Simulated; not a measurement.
# ZrIr, PBE: a self-consistent calculation at fixed positions

Program: an electronic-structure code (development build), plane waves with its own PAW datasets. The cell is a known structure type with other elements put in, then strained and with its atoms displaced. It was generated, and needn't be a real material.

## Input

Lengths are in Å, energies in eV and positions fractional. Keys for the starting density, mixing and convergence are left out.

```yaml
crystal:
  lattice:
    - [3.277276, 0.042907, 0.011906]
    - [0.042907, 3.273439, 0.034338]
    - [0.011906, 0.034338, 3.229228]
  atoms:
    - { symbol: Zr, position: [0.44395, 0.556373, 0.493688] }
    - { symbol: Ir, position: [0.007764, 0.025267, 0.02027] }
kpoints:
  mp_grid: { grid: [6, 6, 6], shift: [0.5, 0.0, 0.5] }
magnetization:
  spin_polarized: false
scf:
  occupations: { method: fermi_dirac }
  lower_state_search: "off"
hamiltonian:
  pseudopotentials: { kind: paw }
  xc: pbe
basis:
  ecutwfc: 420
```

## Result

- Free energy: -16120.4831 eV per cell, -8060.2416 eV per atom (its zero depends on the PAW datasets)
- Energy extrapolated to zero smearing: -16120.4438 eV per cell
- Valence electrons: 29
- k-points at the start of the run: 108
- Spin: not polarised

Electrons near each atom are the smooth valence density's integral over a sphere (radii in Å: Zr 1.40, Ir 1.40). The spheres may overlap, only waves up to 11 Å⁻¹ are summed, and the values aren't ionic charges.

| Atom | Electrons |
|---|---|
| Zr 1 | 10.30 |
| Ir 2 | 16.14 |

Long-wave Fourier components of the smooth valence density, as its integral over the cell times exp(-iG·r), in electrons:

| h k l | d, Å | Re | Im |
|---|---|---|---|
| 1 0 0 | 3.276 | 4.69 | -2.85 |
| 0 1 0 | 3.272 | 4.55 | 0.59 |
| 0 0 1 | 3.229 | 4.19 | -1.64 |
| 1 1 0 | 2.346 | 11.4 | -1.53 |
| 0 1 1 | 2.323 | 10.9 | -3.33 |
| 1 0 1 | 2.308 | 10.8 | 0.28 |
| 1 0 -1 | 2.292 | 11.0 | 1.79 |
| 1 -1 0 | 2.286 | 10.1 | 3.36 |
| 0 1 -1 | 2.275 | 10.7 | -1.74 |
| 1 1 1 | 1.916 | 1.98 | -1.80 |
| 1 1 -1 | 1.880 | 2.18 | -0.28 |
| 1 -1 -1 | 1.874 | 2.62 | -0.54 |
| 1 -1 1 | 1.857 | 2.84 | -1.90 |
| 2 0 0 | 1.638 | 5.09 | 0.86 |

This state isn't known to be the ground state.
